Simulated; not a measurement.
# BaSm2NiO5, a composed functional: a self-consistent calculation at fixed positions

Program: an electronic-structure code (development build), plane waves with its own PAW datasets. The cell is a slab in vacuum. It was generated, and needn't be a real material.

## Input

Lengths are in Å, energies in eV and positions fractional. Keys for the starting density, mixing and convergence are left out.

```yaml
crystal:
  lattice:
    - [5.86137, 0.0, 0.0]
    - [-2.881624, -6.16843, 0.0]
    - [0.0, 0.0, 20.37983837]
  atoms:
    - { symbol: Ba, position: [0.025285, 0.0513, 0.49399855] }
    - { symbol: Sm, position: [0.35721, 0.694541, 0.52987184] }
    - { symbol: Sm, position: [0.697111, 0.42137, 0.45736734] }
    - { symbol: Ni, position: [0.57146, 0.168068, 0.58292113] }
    - { symbol: O, position: [0.469479, 0.412995, 0.55681504] }
    - { symbol: O, position: [0.950291, 0.452889, 0.53925464] }
    - { symbol: O, position: [0.586287, 0.709813, 0.41707887] }
    - { symbol: O, position: [0.134183, 0.764271, 0.42540093] }
    - { symbol: O, position: [0.549922, 0.086951, 0.49080911] }
kpoints:
  mp_grid: { grid: [4, 3, 1], shift: [0.5, 0.5, 0.0] }
magnetization:
  spin_polarized: false
scf:
  occupations: { method: fermi_dirac }
  lower_state_search: "off"
hamiltonian:
  pseudopotentials: { kind: paw }
  xc: { exchange: { b88: 0.89, pbe: 0.11 }, correlation: pbesol }
efield:
  axis: 3
  dipole_correction: true
basis:
  ecutwfc: 420
```

## Result

- Free energy: -31237.8249 eV per cell, -3470.8694 eV per atom (its zero depends on the PAW datasets)
- Energy extrapolated to zero smearing: -31237.1404 eV per cell
- Valence electrons: 90
- k-points at the start of the run: 6
- Spin: not polarised

Electrons near each atom are the smooth valence density's integral over a sphere (radii in Å: Ba 1.40, Sm 1.40, Ni 1.38, O 0.95). The spheres may overlap, only waves up to 11 Å⁻¹ are summed, and the values aren't ionic charges.

| Atom | Electrons |
|---|---|
| Ba 1 | 7.33 |
| Sm 2 | 13.66 |
| Sm 3 | 13.81 |
| Ni 4 | 17.39 |
| O 5 | 5.56 |
| O 6 | 5.58 |
| O 7 | 5.38 |
| O 8 | 5.38 |
| O 9 | 5.61 |

Long-wave Fourier components of the smooth valence density, as its integral over the cell times exp(-iG·r), in electrons:

| h k l | d, Å | Re | Im |
|---|---|---|---|
| 0 0 1 | 20.380 | -83.6 | 4.75 |
| 0 0 2 | 10.190 | 66.3 | -8.35 |
| 0 0 3 | 6.793 | -42.7 | 10.0 |
| 0 1 0 | 6.168 | -7.58 | -6.57 |
| 0 1 1 | 5.904 | 17.6 | 8.92 |
| 0 1 -1 | 5.904 | -2.55 | 2.77 |
| 1 0 0 | 5.311 | -26.6 | 8.99 |
| 1 -1 0 | 5.278 | -21.0 | -13.3 |
| 0 1 2 | 5.277 | -23.9 | -8.80 |
| 0 1 -2 | 5.277 | 9.48 | 1.06 |
| 1 0 1 | 5.139 | 24.8 | -15.3 |
| 1 0 -1 | 5.139 | 22.9 | -0.49 |
| 1 -1 1 | 5.109 | 19.4 | 4.78 |
| 1 -1 -1 | 5.109 | 19.1 | 18.7 |

This state isn't known to be the ground state.
